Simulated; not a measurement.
# CuAl7N8, PBE +U: a self-consistent calculation at fixed positions

Program: an electronic-structure code (development build), plane waves with its own PAW datasets. The cell is a crystal's, with a point defect. It was generated, and needn't be a real material.

## Input

Lengths are in Å, energies in eV and positions fractional. Keys for the starting density, mixing and convergence are left out.

```yaml
crystal:
  lattice:
    - [0.0, 4.42756702, 4.42756702]
    - [4.42756702, 0.0, 4.42756702]
    - [4.42756702, 4.42756702, 0.0]
  atoms:
    - { symbol: Cu, position: [0.0, 0.0, 0.0], spin: 2.0 }
    - { symbol: Al, position: [0.0, 0.0, 0.5] }
    - { symbol: Al, position: [0.0, 0.5, 0.0] }
    - { symbol: Al, position: [0.0, 0.5, 0.5] }
    - { symbol: Al, position: [0.5, 0.0, 0.0] }
    - { symbol: Al, position: [0.5, 0.0, 0.5] }
    - { symbol: Al, position: [0.5, 0.5, 0.0] }
    - { symbol: Al, position: [0.5, 0.5, 0.5] }
    - { symbol: "N", position: [0.125, 0.125, 0.125] }
    - { symbol: "N", position: [0.125, 0.125, 0.625] }
    - { symbol: "N", position: [0.125, 0.625, 0.125] }
    - { symbol: "N", position: [0.125, 0.625, 0.625] }
    - { symbol: "N", position: [0.625, 0.125, 0.125] }
    - { symbol: "N", position: [0.625, 0.125, 0.625] }
    - { symbol: "N", position: [0.625, 0.625, 0.125] }
    - { symbol: "N", position: [0.625, 0.625, 0.625] }
kpoints:
  mp_grid: { grid: [4, 4, 4], shift: [0.0, 0.0, 0.0] }
magnetization:
  spin_polarized: true
scf:
  occupations: { method: fermi_dirac }
hamiltonian:
  pseudopotentials: { kind: paw }
  xc: pbe
  hubbard:
    projectors: all-electron-ortho-atomic
    sites: [{ species: Cu, l: d, u_eff: 5.54 }]
basis:
  ecutwfc: 420
```

## Result

- Free energy: -13474.0523 eV per cell, -842.1283 eV per atom (its zero depends on the PAW datasets)
- Energy extrapolated to zero smearing: -13474.0001 eV per cell
- Valence electrons: 80
- k-points at the start of the run: 8
- Spin: collinear
- Total spin moment of the cell: about 1.7 μB

Electrons near each atom are the smooth valence density's integral over a sphere (radii in Å: Cu 1.40, Al 1.40, N 1.02). The spheres may overlap, only waves up to 11 Å⁻¹ are summed, and the values aren't ionic charges. The spin moments are the program's own, from other spheres that don't overlap.

| Atom | Electrons | Spin moment, μB |
|---|---|---|
| Cu 1 | 19.46 | 0.45 |
| Al 2 | 3.28 | 0.00 |
| Al 3 | 3.28 | 0.00 |
| Al 4 | 3.28 | 0.00 |
| Al 5 | 3.28 | 0.00 |
| Al 6 | 3.28 | 0.00 |
| Al 7 | 3.28 | 0.00 |
| Al 8 | 3.28 | 0.00 |
| N 9 | 5.03 | 0.22 |
| N 10 | 5.03 | 0.22 |
| N 11 | 5.03 | 0.22 |
| N 12 | 5.12 | 0.00 |
| N 13 | 5.03 | 0.22 |
| N 14 | 5.12 | 0.00 |
| N 15 | 5.12 | 0.00 |
| N 16 | 5.12 | 0.00 |

Eigenvalues of the Hubbard occupation matrices (spin up; spin down):

- Cu 1 3d: 0.98 0.98 0.98 1.00 1.00; 0.84 0.84 0.84 0.99 0.99

Long-wave Fourier components of the smooth valence density, as its integral over the cell times exp(-iG·r), in electrons:

| h k l | d, Å | Re | Im |
|---|---|---|---|
| 0 0 1 | 5.112 | 15.4 | 0.05 |
| 0 1 0 | 5.112 | 15.4 | 0.05 |
| 1 0 0 | 5.112 | 15.4 | 0.05 |
| 1 1 1 | 5.112 | 15.4 | -0.05 |
| 0 1 1 | 4.428 | 15.2 | 0.00 |
| 1 0 1 | 4.428 | 15.2 | 0.00 |
| 1 1 0 | 4.428 | 15.2 | 0.00 |
| 1 2 1 | 3.131 | 14.2 | 0.00 |
| 2 1 1 | 3.131 | 14.2 | 0.00 |
| 0 1 -1 | 3.131 | 14.2 | 0.00 |
| 1 0 -1 | 3.131 | 14.2 | 0.00 |
| 1 1 2 | 3.131 | 14.2 | 0.00 |
| 1 -1 0 | 3.131 | 14.2 | 0.00 |
| 0 1 2 | 2.670 | 13.5 | 0.08 |

This state isn't known to be the ground state.
